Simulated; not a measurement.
# CH4, r2SCAN: a self-consistent calculation at fixed positions

Program: an electronic-structure code (development build), plane waves with its own PAW datasets. The system is an isolated atom, molecule or cluster in a periodic box.

## Input

Lengths are in Å, energies in eV and positions fractional. Keys for the starting density, mixing and convergence are left out.

```yaml
crystal:
  lattice:
    - [12.153432, 0.0, 0.0]
    - [0.0, 12.131684, 0.0]
    - [0.0, 0.0, 12.070599]
  atoms:
    - { symbol: C, position: [0.495257004, 0.486326885, 0.502140903] }
    - { symbol: H, position: [0.432265227, 0.489075783, 0.564768421] }
    - { symbol: H, position: [0.567734773, 0.458253293, 0.536674688] }
    - { symbol: H, position: [0.471664632, 0.433040103, 0.435231579] }
    - { symbol: H, position: [0.508433334, 0.566959897, 0.468690841] }
kpoints:
  mp_grid: { grid: [1, 1, 1], shift: [0.0, 0.0, 0.0] }
magnetization:
  spin_polarized: false
scf:
  occupations: { method: gaussian, width: 0.1714 }
  lower_state_search: "off"
hamiltonian:
  pseudopotentials: { kind: paw }
  xc: r2scan
basis:
  ecutwfc: 500
```

## Result

- Free energy: -316.6259 eV per cell, -63.3252 eV per atom (its zero depends on the PAW datasets)
- Energy extrapolated to zero smearing: -316.6259 eV per cell
- Valence electrons: 8
- k-points at the start of the run: 1
- Spin: not polarised

Electrons near each atom are the smooth valence density's integral over a sphere (radii in Å: C 1.06, H 0.66). The spheres may overlap, only waves up to 11 Å⁻¹ are summed, and the values aren't ionic charges.

| Atom | Electrons |
|---|---|
| C 1 | 4.73 |
| H 2 | 0.89 |
| H 3 | 0.95 |
| H 4 | 0.90 |
| H 5 | 0.90 |

Long-wave Fourier components of the smooth valence density, as its integral over the cell times exp(-iG·r), in electrons:

| h k l | d, Å | Re | Im |
|---|---|---|---|
| 1 0 0 | 12.153 | -7.58 | -0.24 |
| 0 1 0 | 12.132 | -7.56 | -0.65 |
| 0 0 1 | 12.071 | -7.57 | 0.08 |
| 1 1 0 | 8.586 | 7.14 | 0.83 |
| 1 -1 0 | 8.586 | 7.19 | -0.37 |
| 1 0 1 | 8.564 | 7.19 | 0.16 |
| 1 0 -1 | 8.564 | 7.17 | 0.24 |
| 0 1 1 | 8.557 | 7.16 | 0.48 |
| 0 1 -1 | 8.557 | 7.14 | 0.71 |
| 1 1 1 | 6.997 | -6.79 | -0.64 |
| 1 1 -1 | 6.997 | -6.75 | -0.86 |
| 1 -1 1 | 6.997 | -6.82 | 0.40 |
| 1 -1 -1 | 6.997 | -6.80 | 0.32 |
| 2 0 0 | 6.077 | 6.47 | 0.43 |

This state isn't known to be the ground state.
